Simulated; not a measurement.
# Li4Cl6Lu6, PBE: a self-consistent calculation at fixed positions

Program: an electronic-structure code (development build), plane waves with its own PAW datasets. The cell is a known structure type with other elements put in, then strained and with its atoms displaced. It was generated, and needn't be a real material.

## Input

Lengths are in Å, energies in eV and positions fractional. Keys for the starting density, mixing and convergence are left out.

```yaml
crystal:
  lattice:
    - [4.203166, 0.006076, 0.01502]
    - [2.093544, -5.605427, 0.002416]
    - [-0.053312, -0.013667, -14.853657]
  atoms:
    - { symbol: Li, position: [0.674927, 0.559961, 0.901473] }
    - { symbol: Li, position: [0.284724, 0.382346, 0.419119] }
    - { symbol: Li, position: [0.284618, 0.368301, 0.08521] }
    - { symbol: Li, position: [0.703084, 0.583036, 0.607602] }
    - { symbol: Cl, position: [0.127191, 0.774538, 0.960038] }
    - { symbol: Cl, position: [0.874541, 0.238503, 0.437298] }
    - { symbol: Cl, position: [0.831044, 0.225169, 0.042488] }
    - { symbol: Cl, position: [0.119947, 0.764209, 0.528539] }
    - { symbol: Lu, position: [0.389411, 0.196801, 0.896714] }
    - { symbol: Lu, position: [0.609232, 0.881242, 0.384432] }
    - { symbol: Lu, position: [0.62945, 0.883966, 0.094697] }
    - { symbol: Lu, position: [0.393551, 0.194923, 0.610991] }
    - { symbol: Lu, position: [0.074829, 0.7369, 0.754968] }
    - { symbol: Lu, position: [0.858742, 0.208757, 0.248982] }
    - { symbol: Cl, position: [0.87184, 0.303203, 0.75739] }
    - { symbol: Cl, position: [0.131679, 0.622997, 0.235829] }
kpoints:
  mp_grid: { grid: [5, 3, 2], shift: [0.5, 0.5, 0.5] }
magnetization:
  spin_polarized: false
scf:
  occupations: { method: fermi_dirac }
  lower_state_search: "off"
hamiltonian:
  pseudopotentials: { kind: paw }
  xc: pbe
basis:
  ecutwfc: 420
```

## Result

- Free energy: -95696.2374 eV per cell, -5981.0148 eV per atom (its zero depends on the PAW datasets)
- Energy extrapolated to zero smearing: -95696.0098 eV per cell
- Valence electrons: 204
- k-points at the start of the run: 15
- Spin: not polarised

Electrons near each atom are the smooth valence density's integral over a sphere (radii in Å: Li 1.40, Cl 1.28, Lu 1.40). The spheres may overlap, only waves up to 11 Å⁻¹ are summed, and the values aren't ionic charges.

| Atom | Electrons |
|---|---|
| Li 1 | 2.82 |
| Li 2 | 3.02 |
| Li 3 | 2.98 |
| Li 4 | 2.71 |
| Cl 5 | 6.24 |
| Cl 6 | 6.28 |
| Cl 7 | 6.32 |
| Cl 8 | 6.20 |
| Lu 9 | 22.83 |
| Lu 10 | 22.78 |
| Lu 11 | 22.87 |
| Lu 12 | 22.75 |
| Lu 13 | 22.73 |
| Lu 14 | 22.79 |
| Cl 15 | 6.21 |
| Cl 16 | 6.16 |

Long-wave Fourier components of the smooth valence density, as its integral over the cell times exp(-iG·r), in electrons:

| h k l | d, Å | Re | Im |
|---|---|---|---|
| 0 0 1 | 14.853 | 4.78 | -0.33 |
| 0 0 2 | 7.427 | -11.9 | 3.51 |
| 0 1 0 | 5.608 | 39.9 | -14.0 |
| 0 1 1 | 5.250 | 2.61 | -16.6 |
| 0 1 -1 | 5.244 | 1.09 | 17.2 |
| 0 0 3 | 4.951 | 7.00 | -2.71 |
| 0 1 2 | 4.479 | 10.1 | -0.42 |
| 0 1 -2 | 4.472 | 12.8 | -1.65 |
| 1 0 0 | 3.940 | -13.4 | 8.62 |
| 1 1 0 | 3.932 | -32.7 | 32.2 |
| 1 0 -1 | 3.815 | -47.9 | -0.58 |
| 1 1 -1 | 3.807 | 27.7 | 8.96 |
| 1 0 1 | 3.801 | 47.0 | 4.98 |
| 1 1 1 | 3.796 | -28.2 | -1.61 |

This state isn't known to be the ground state.
